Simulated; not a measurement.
# Cu3P2O8, a composed functional: a self-consistent calculation at fixed positions

Program: an electronic-structure code (development build), plane waves with its own PAW datasets. The cell is a slab in vacuum. It was generated, and needn't be a real material.

## Input

Lengths are in Å, energies in eV and positions fractional. Keys for the starting density, mixing and convergence are left out.

```yaml
crystal:
  lattice:
    - [4.75678, 0.0, 0.0]
    - [0.31521, -6.320858, 0.0]
    - [0.0, 0.0, 14.664685]
  atoms:
    - { symbol: Cu, position: [0.195941, 0.133546, 0.162953] }
    - { symbol: Cu, position: [0.578942, 0.500941, 0.238127] }
    - { symbol: Cu, position: [0.819771, 0.747176, 0.083146] }
    - { symbol: P, position: [0.680599, 0.966, 0.272639] }
    - { symbol: P, position: [0.737783, 0.299398, 0.051528] }
    - { symbol: O, position: [0.172446, 0.575624, 0.272349] }
    - { symbol: O, position: [0.207672, 0.71289, 0.044167] }
    - { symbol: O, position: [0.390647, 0.222678, 0.053179] }
    - { symbol: O, position: [0.991718, 0.041638, 0.2801] }
    - { symbol: O, position: [0.514837, 0.190657, 0.234072] }
    - { symbol: O, position: [0.879494, 0.076039, 0.09525] }
    - { symbol: O, position: [0.634426, 0.796869, 0.203552] }
    - { symbol: O, position: [0.739437, 0.465062, 0.116935] }
kpoints:
  mp_grid: { grid: [4, 3, 1], shift: [0.5, 0.5, 0.0] }
magnetization:
  spin_polarized: false
scf:
  occupations: { method: fermi_dirac }
  lower_state_search: "off"
hamiltonian:
  pseudopotentials: { kind: paw }
  xc:
    exchange: { pbe: { weight: 1.0, kappa: 0.502, mu: 0.1607 } }
    correlation: pbe
basis:
  ecutwfc: 420
```

## Result

- Free energy: -25753.8475 eV per cell, -1981.0652 eV per atom (its zero depends on the PAW datasets)
- Energy extrapolated to zero smearing: -25753.5641 eV per cell
- Valence electrons: 115
- k-points at the start of the run: 6
- Spin: not polarised

Electrons near each atom are the smooth valence density's integral over a sphere (radii in Å: Cu 1.40, P 1.39, O 0.95). The spheres may overlap, only waves up to 11 Å⁻¹ are summed, and the values aren't ionic charges.

| Atom | Electrons |
|---|---|
| Cu 1 | 19.04 |
| Cu 2 | 18.69 |
| Cu 3 | 18.72 |
| P 4 | 7.57 |
| P 5 | 7.50 |
| O 6 | 5.27 |
| O 7 | 5.29 |
| O 8 | 5.59 |
| O 9 | 5.71 |
| O 10 | 5.73 |
| O 11 | 5.75 |
| O 12 | 5.91 |
| O 13 | 6.02 |

Long-wave Fourier components of the smooth valence density, as its integral over the cell times exp(-iG·r), in electrons:

| h k l | d, Å | Re | Im |
|---|---|---|---|
| 0 0 1 | 14.665 | 52.1 | -84.3 |
| 0 0 2 | 7.332 | -26.7 | -53.4 |
| 0 1 0 | 6.321 | -0.36 | -0.78 |
| 0 1 1 | 5.805 | -1.09 | 4.37 |
| 0 1 -1 | 5.805 | 7.09 | 1.51 |
| 0 0 3 | 4.888 | -15.7 | -1.37 |
| 0 1 2 | 4.787 | 4.28 | 4.27 |
| 0 1 -2 | 4.787 | 5.87 | 15.3 |
| 1 0 0 | 4.751 | -3.62 | 13.1 |
| 1 0 1 | 4.520 | 13.6 | 15.7 |
| 1 0 -1 | 4.520 | -3.05 | 0.85 |
| 1 0 2 | 3.987 | 24.0 | -2.64 |
| 1 0 -2 | 3.987 | 7.54 | 6.48 |
| 1 1 0 | 3.892 | -1.43 | -4.65 |

This state isn't known to be the ground state.
